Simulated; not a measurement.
# CoF2, a composed functional: a self-consistent calculation at fixed positions

Program: an electronic-structure code (development build), plane waves with its own PAW datasets. The cell is a known structure type with other elements put in, then strained and with its atoms displaced. It was generated, and needn't be a real material.

## Input

Lengths are in Å, energies in eV and positions fractional. Keys for the starting density, mixing and convergence are left out.

```yaml
crystal:
  lattice:
    - [-0.00702, 2.404074, 2.396216]
    - [2.384092, 0.000481, 2.388714]
    - [2.386917, 2.399397, -0.002343]
  atoms:
    - { symbol: Co, position: [0.979157, 0.002884, 0.01415] }
    - { symbol: F, position: [0.217584, 0.276348, 0.2185] }
    - { symbol: F, position: [0.748631, 0.708056, 0.791862] }
kpoints:
  mp_grid: { grid: [6, 6, 6], shift: [0.0, 0.0, 0.0] }
magnetization:
  spin_polarized: false
scf:
  occupations: { method: gaussian, width: 0.0966 }
  lower_state_search: "off"
hamiltonian:
  pseudopotentials: { kind: paw }
  xc:
    exchange: { pbe: { weight: 1.0, kappa: 0.464, mu: 0.2705 } }
    correlation: pbe
basis:
  ecutwfc: 420
```

## Result

- Free energy: -6752.5038 eV per cell, -2250.8346 eV per atom (its zero depends on the PAW datasets)
- Energy extrapolated to zero smearing: -6752.4919 eV per cell
- Valence electrons: 31
- k-points at the start of the run: 112
- Spin: not polarised

Electrons near each atom are the smooth valence density's integral over a sphere (radii in Å: Co 1.39, F 0.96). The spheres may overlap, only waves up to 11 Å⁻¹ are summed, and the values aren't ionic charges.

| Atom | Electrons |
|---|---|
| Co 1 | 16.79 |
| F 2 | 6.74 |
| F 3 | 6.74 |

Long-wave Fourier components of the smooth valence density, as the integral over the cell of the density times exp(-iG·r), in electrons:

| h k l | d, Å | Re | Im |
|---|---|---|---|
| 1 0 0 | 2.773 | 12.9 | 1.67 |
| 0 0 1 | 2.765 | 14.3 | -1.14 |
| 1 1 1 | 2.762 | 10.8 | 0.14 |
| 0 1 0 | 2.761 | 9.81 | -0.33 |
| 1 0 1 | 2.401 | 2.14 | -0.19 |
| 1 1 0 | 2.394 | 1.74 | -0.20 |
| 0 1 1 | 2.389 | 1.57 | -1.34 |
| 2 1 1 | 1.697 | 14.3 | 2.71 |
| 1 -1 0 | 1.695 | 14.3 | 1.58 |
| 1 0 -1 | 1.694 | 14.3 | 2.67 |
| 0 1 -1 | 1.694 | 14.0 | 1.06 |
| 1 1 2 | 1.692 | 14.2 | 0.01 |
| 1 2 1 | 1.687 | 14.6 | 1.14 |
| 2 0 1 | 1.449 | 4.70 | 0.81 |

This state isn't known to be the ground state. Spin polarisation was switched off, and a magnetic state may lie much lower.
